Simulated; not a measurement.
# OSr, PBE: a self-consistent calculation at fixed positions

Program: an electronic-structure code (development build), plane waves with its own PAW datasets. The cell is a crystal's, with a point defect. It was generated, and needn't be a real material.

## Input

Lengths are in Å, energies in eV and positions fractional. Keys for the starting density, mixing and convergence are left out.

```yaml
crystal:
  lattice:
    - [0.005724, 2.552224, 2.527709]
    - [2.56095, 0.000896, 2.532536]
    - [2.54696, 2.543061, 0.014887]
  atoms:
    - { symbol: O, position: [0.441768, 0.467796, 0.546853] }
    - { symbol: Sr, position: [0.997771, 0.991748, 0.974641] }
kpoints:
  mp_grid: { grid: [6, 6, 6], shift: [0.5, 0.0, 0.0] }
magnetization:
  spin_polarized: false
scf:
  occupations: { method: fermi_dirac, width: 0.0253 }
  lower_state_search: "off"
hamiltonian:
  pseudopotentials: { kind: paw }
  xc: pbe
basis:
  ecutwfc: 420
```

## Result

- Free energy: -4114.4955 eV per cell, -2057.2477 eV per atom (its zero depends on the PAW datasets)
- Energy extrapolated to zero smearing: -4114.4955 eV per cell
- Valence electrons: 16
- k-points at the start of the run: 108
- Spin: not polarised

Electrons near each atom are the smooth valence density's integral over a sphere (radii in Å: O 0.95, Sr 1.40). The spheres may overlap, only waves up to 11 Å⁻¹ are summed, and the values aren't ionic charges.

| Atom | Electrons |
|---|---|
| O 1 | 5.66 |
| Sr 2 | 8.23 |

Long-wave Fourier components of the smooth valence density, as its integral over the cell times exp(-iG·r), in electrons:

| h k l | d, Å | Re | Im |
|---|---|---|---|
| 1 1 1 | 2.942 | 0.09 | -0.20 |
| 0 1 0 | 2.940 | 0.12 | -0.67 |
| 1 0 0 | 2.933 | 0.33 | -1.56 |
| 0 0 1 | 2.918 | 0.16 | 2.03 |
| 0 1 1 | 2.551 | 7.76 | 0.41 |
| 1 0 1 | 2.547 | 7.78 | 0.94 |
| 1 1 0 | 2.523 | 7.09 | 2.44 |
| 1 -1 0 | 1.805 | 4.20 | 0.35 |
| 1 2 1 | 1.801 | 3.86 | 1.62 |
| 1 1 2 | 1.800 | 4.08 | 0.57 |
| 2 1 1 | 1.796 | 3.63 | 1.90 |
| 0 1 -1 | 1.789 | 3.83 | 1.02 |
| 1 0 -1 | 1.787 | 3.59 | 1.30 |
| 0 2 1 | 1.541 | -0.97 | 0.06 |

This state isn't known to be the ground state.
